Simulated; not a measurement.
# Bi4Cu4S8, PBEsol +U: a self-consistent calculation at fixed positions

Program: an electronic-structure code (development build), plane waves with its own PAW datasets. The cell is strained, with displaced atoms. It was generated, and needn't be a real material.

## Input

Lengths are in Å, energies in eV and positions fractional. Keys for the starting density, mixing and convergence are left out.

```yaml
crystal:
  lattice:
    - [6.39534, -0.033753, -0.02534]
    - [-0.021437, 4.018872, 0.031747]
    - [-0.060039, 0.118434, 14.861062]
  atoms:
    - { symbol: Bi, position: [0.242553, 0.212923, 0.064321] }
    - { symbol: Bi, position: [0.315946, 0.750662, 0.562578] }
    - { symbol: Bi, position: [0.712282, 0.248075, 0.431851] }
    - { symbol: Bi, position: [0.769248, 0.717393, 0.914459] }
    - { symbol: Cu, position: [0.269848, 0.285495, 0.826256], spin: 1.0 }
    - { symbol: Cu, position: [0.246425, 0.740487, 0.317102], spin: 1.0 }
    - { symbol: Cu, position: [0.762903, 0.263373, 0.692202], spin: 1.0 }
    - { symbol: Cu, position: [0.746229, 0.767403, 0.171414], spin: 1.0 }
    - { symbol: S, position: [0.884062, 0.241754, 0.822768] }
    - { symbol: S, position: [0.606533, 0.758788, 0.322766] }
    - { symbol: S, position: [0.331075, 0.233127, 0.69187] }
    - { symbol: S, position: [0.126006, 0.722377, 0.168983] }
    - { symbol: S, position: [0.629633, 0.225752, 0.10002] }
    - { symbol: S, position: [0.882954, 0.787353, 0.598438] }
    - { symbol: S, position: [0.121659, 0.232719, 0.410901] }
    - { symbol: S, position: [0.355194, 0.745944, 0.899652] }
kpoints:
  mp_grid: { grid: [3, 5, 2], shift: [0.5, 0.5, 0.0] }
magnetization:
  spin_polarized: true
scf:
  occupations: { method: fermi_dirac }
  lower_state_search: "off"
hamiltonian:
  pseudopotentials: { kind: paw }
  xc: pbesol
  hubbard:
    projectors: all-electron-ortho-atomic
    sites: [{ species: Cu, l: d, u_eff: 2.78 }]
basis:
  ecutwfc: 420
```

## Result

- Free energy: -82403.5031 eV per cell, -5150.2189 eV per atom (its zero depends on the PAW datasets)
- Energy extrapolated to zero smearing: -82403.4827 eV per cell
- Valence electrons: 184
- k-points at the start of the run: 16
- Spin: collinear, with every site's spin moment under 0.01 μB

Electrons near each atom are the smooth valence density's integral over a sphere (radii in Å: Bi 1.40, Cu 1.40, S 1.32). The spheres may overlap, only waves up to 11 Å⁻¹ are summed, and the values aren't ionic charges.

| Atom | Electrons |
|---|---|
| Bi 1 | 12.73 |
| Bi 2 | 12.57 |
| Bi 3 | 12.68 |
| Bi 4 | 12.75 |
| Cu 5 | 18.89 |
| Cu 6 | 18.45 |
| Cu 7 | 18.53 |
| Cu 8 | 18.50 |
| S 9 | 5.54 |
| S 10 | 5.30 |
| S 11 | 5.37 |
| S 12 | 5.31 |
| S 13 | 5.30 |
| S 14 | 5.13 |
| S 15 | 5.18 |
| S 16 | 5.29 |

Long-wave Fourier components of the smooth valence density, as the integral over the cell of the density times exp(-iG·r), in electrons:

| h k l | d, Å | Re | Im |
|---|---|---|---|
| 0 0 1 | 14.859 | 2.87 | 2.44 |
| 0 0 2 | 7.430 | -18.5 | 3.89 |
| 1 0 0 | 6.395 | -4.98 | -1.18 |
| 1 0 -1 | 5.891 | 3.50 | -1.30 |
| 1 0 1 | 5.857 | -0.17 | 1.01 |
| 0 0 3 | 4.953 | -7.97 | -5.21 |
| 1 0 -2 | 4.866 | -23.6 | -1.60 |
| 1 0 2 | 4.828 | 17.8 | -4.18 |
| 0 1 0 | 4.018 | -1.77 | 0.32 |
| 1 0 -3 | 3.931 | -7.30 | -3.57 |
| 1 0 3 | 3.901 | 5.31 | -5.22 |
| 0 1 1 | 3.894 | 45.0 | -7.38 |
| 0 1 -1 | 3.864 | -46.6 | 5.07 |
| 0 0 4 | 3.715 | -32.0 | -1.52 |

This state isn't known to be the ground state.
